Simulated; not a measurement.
# Ge2Ni2Sm, a composed functional: a self-consistent calculation at fixed positions

Program: an electronic-structure code (development build), plane waves with its own PAW datasets. The cell is a known structure type with other elements put in, at an estimated volume. It was generated, and needn't be a real material.

## Input

Lengths are in Å, energies in eV and positions fractional. Keys for the starting density, mixing and convergence are left out.

```yaml
crystal:
  lattice:
    - [0.0, 4.16293181, 0.0]
    - [4.16293181, 0.0, 0.0]
    - [2.0814659, 2.0814659, -4.95419114]
  atoms:
    - { symbol: Ge, position: [0.369, 0.369, 0.262] }
    - { symbol: Ge, position: [0.631, 0.631, 0.738] }
    - { symbol: Ni, position: [0.25, 0.75, 0.5] }
    - { symbol: Ni, position: [0.75, 0.25, 0.5] }
    - { symbol: Sm, position: [0.0, 0.0, 0.0] }
kpoints:
  mp_grid: { grid: [5, 5, 4], shift: [0.5, 0.5, 0.5] }
magnetization:
  spin_polarized: false
scf:
  occupations: { method: fermi_dirac }
  lower_state_search: "off"
hamiltonian:
  pseudopotentials: { kind: paw }
  xc: { exchange: b88, correlation: pbe }
basis:
  ecutwfc: 420
```

## Result

- Free energy: -28577.4624 eV per cell, -5715.4925 eV per atom (its zero depends on the PAW datasets)
- Energy extrapolated to zero smearing: -28577.0220 eV per cell
- Valence electrons: 80
- k-points at the start of the run: 30
- Spin: not polarised

Electrons near each atom are the smooth valence density's integral over a sphere (radii in Å: Ge 1.40, Ni 1.38, Sm 1.40). The spheres may overlap, only waves up to 11 Å⁻¹ are summed, and the values aren't ionic charges.

| Atom | Electrons |
|---|---|
| Ge 1 | 13.30 |
| Ge 2 | 13.30 |
| Ni 3 | 17.86 |
| Ni 4 | 17.86 |
| Sm 5 | 13.68 |

Long-wave Fourier components of the smooth valence density, as its integral over the cell times exp(-iG·r), in electrons:

| h k l | d, Å | Re | Im |
|---|---|---|---|
| 0 0 1 | 4.954 | -21.7 | 0.00 |
| 0 1 0 | 3.838 | -4.27 | 0.00 |
| 0 1 1 | 3.838 | -4.27 | 0.00 |
| 1 0 0 | 3.838 | -4.27 | 0.00 |
| 1 0 1 | 3.838 | -4.27 | 0.00 |
| 1 1 1 | 2.944 | 0.55 | 0.00 |
| 1 -1 0 | 2.944 | 0.55 | 0.00 |
| 0 1 -1 | 2.587 | 21.2 | 0.00 |
| 1 0 -1 | 2.587 | 21.2 | 0.00 |
| 0 1 2 | 2.587 | 21.2 | 0.00 |
| 1 0 2 | 2.587 | 21.2 | 0.00 |
| 1 1 0 | 2.531 | 30.7 | 0.00 |
| 1 1 2 | 2.531 | 30.7 | 0.00 |
| 1 -1 1 | 2.531 | 30.7 | 0.00 |

This state isn't known to be the ground state.
